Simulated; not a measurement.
# Si4N6Na2, RPBE: a self-consistent calculation at fixed positions

Program: an electronic-structure code (development build), plane waves with its own PAW datasets. The cell is strained, with displaced atoms. It was generated, and needn't be a real material.

## Input

Lengths are in Å, energies in eV and positions fractional. Keys for the starting density, mixing and convergence are left out.

```yaml
crystal:
  lattice:
    - [4.674574, 2.697241, 0.001954]
    - [4.697018, -2.735863, -0.007101]
    - [0.002652, -0.008028, -4.779361]
  atoms:
    - { symbol: Si, position: [0.016975, 0.337535, 0.98246] }
    - { symbol: Si, position: [0.019869, 0.65661, 0.449271] }
    - { symbol: Si, position: [0.675426, 0.953982, 0.980898] }
    - { symbol: Si, position: [0.349787, 0.984204, 0.495314] }
    - { symbol: "N", position: [0.082651, 0.378983, 0.63519] }
    - { symbol: "N", position: [0.944111, 0.607969, 0.154645] }
    - { symbol: "N", position: [0.599614, 0.933767, 0.635604] }
    - { symbol: "N", position: [0.357929, 0.114636, 0.126709] }
    - { symbol: "N", position: [0.183516, 0.808367, 0.521421] }
    - { symbol: "N", position: [0.799788, 0.184597, 0.019605] }
    - { symbol: Na, position: [0.354813, 0.636481, 0.030383] }
    - { symbol: Na, position: [0.632772, 0.33608, 0.524472] }
kpoints:
  mp_grid: { grid: [4, 4, 4], shift: [0.5, 0.0, 0.0] }
magnetization:
  spin_polarized: false
scf:
  occupations: { method: gaussian, width: 0.1912 }
  lower_state_search: "off"
hamiltonian:
  pseudopotentials: { kind: paw }
  xc: rpbe
basis:
  ecutwfc: 420
```

## Result

- Free energy: -7851.0399 eV per cell, -654.2533 eV per atom (its zero depends on the PAW datasets)
- Energy extrapolated to zero smearing: -7851.0399 eV per cell
- Valence electrons: 64
- k-points at the start of the run: 32
- Spin: not polarised

Electrons near each atom are the smooth valence density's integral over a sphere (radii in Å: Si 1.40, N 1.02, Na 1.40). The spheres may overlap, only waves up to 11 Å⁻¹ are summed, and the values aren't ionic charges.

| Atom | Electrons |
|---|---|
| Si 1 | 6.22 |
| Si 2 | 6.88 |
| Si 3 | 5.80 |
| Si 4 | 6.52 |
| N 5 | 5.33 |
| N 6 | 5.61 |
| N 7 | 5.53 |
| N 8 | 5.33 |
| N 9 | 5.45 |
| N 10 | 5.17 |
| Na 11 | 8.49 |
| Na 12 | 8.47 |

Long-wave Fourier components of the smooth valence density, as the integral over the cell of the density times exp(-iG·r), in electrons:

| h k l | d, Å | Re | Im |
|---|---|---|---|
| 0 0 1 | 4.779 | -0.26 | -0.59 |
| 0 1 0 | 4.717 | -2.88 | -1.45 |
| 1 1 0 | 4.686 | 2.08 | 3.07 |
| 1 0 0 | 4.684 | -2.95 | -2.09 |
| 0 1 1 | 3.363 | 1.48 | 3.84 |
| 0 1 -1 | 3.352 | -3.37 | 0.78 |
| 1 0 -1 | 3.349 | 2.93 | -1.42 |
| 1 1 1 | 3.348 | 0.76 | -0.71 |
| 1 1 -1 | 3.344 | -0.94 | -0.32 |
| 1 0 1 | 3.341 | -1.92 | -4.05 |
| 1 2 0 | 2.718 | -7.85 | -0.42 |
| 1 -1 0 | 2.716 | -13.8 | 0.08 |
| 2 1 0 | 2.699 | -10.2 | 0.18 |
| 0 0 2 | 2.390 | 16.5 | -16.4 |

This state isn't known to be the ground state.
